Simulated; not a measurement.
# TeGeV2, a composed functional: a self-consistent calculation at fixed positions

Program: an electronic-structure code (development build), plane waves with its own PAW datasets. The cell is a known structure type with other elements put in, then strained and with its atoms displaced. It was generated, and needn't be a real material.

## Input

Lengths are in Å, energies in eV and positions fractional. Keys for the starting density, mixing and convergence are left out.

```yaml
crystal:
  lattice:
    - [0.032682, 3.340821, 3.385637]
    - [3.363949, 0.074107, 3.344212]
    - [3.375196, 3.310643, 0.06286]
  atoms:
    - { symbol: Te, position: [0.506833, 0.530915, 0.518899] }
    - { symbol: Ge, position: [0.96746, 0.973294, 0.046335] }
    - { symbol: V, position: [0.255351, 0.283997, 0.256535] }
    - { symbol: V, position: [0.751881, 0.735562, 0.772418] }
kpoints:
  mp_grid: { grid: [5, 5, 5], shift: [0.0, 0.0, 0.0] }
magnetization:
  spin_polarized: false
scf:
  occupations: { method: tetrahedron }
  lower_state_search: "off"
hamiltonian:
  pseudopotentials: { kind: paw }
  xc: { exchange: r2scan, correlation: pbesol }
basis:
  ecutwfc: 500
```

## Result

- Free energy: -17152.2312 eV per cell, -4288.0578 eV per atom (its zero depends on the PAW datasets)
- Valence electrons: 56
- k-points at the start of the run: 63
- Spin: not polarised

Electrons near each atom are the smooth valence density's integral over a sphere (radii in Å: Te 1.40, Ge 1.40, V 1.40). The spheres may overlap, only waves up to 11 Å⁻¹ are summed, and the values aren't ionic charges.

| Atom | Electrons |
|---|---|
| Te 1 | 14.27 |
| Ge 2 | 13.01 |
| V 3 | 11.95 |
| V 4 | 11.90 |

Long-wave Fourier components of the smooth valence density, as its integral over the cell times exp(-iG·r), in electrons:

| h k l | d, Å | Re | Im |
|---|---|---|---|
| 1 1 1 | 3.905 | 2.60 | 4.49 |
| 1 0 0 | 3.854 | -0.70 | 2.74 |
| 0 0 1 | 3.807 | 0.35 | -1.91 |
| 0 1 0 | 3.789 | -3.14 | 4.18 |
| 0 1 1 | 3.353 | 2.36 | -1.74 |
| 1 1 0 | 3.332 | 1.96 | 2.86 |
| 1 0 1 | 3.287 | 2.59 | -0.51 |
| 2 1 1 | 2.378 | 28.1 | -3.21 |
| 1 2 1 | 2.371 | 27.1 | -4.90 |
| 1 1 2 | 2.363 | 27.7 | -8.64 |
| 1 0 -1 | 2.356 | 28.0 | 5.38 |
| 1 -1 0 | 2.332 | 28.5 | 1.89 |
| 0 1 -1 | 2.304 | 27.3 | 3.43 |
| 1 2 2 | 2.034 | 0.16 | 4.19 |

This state isn't known to be the ground state.
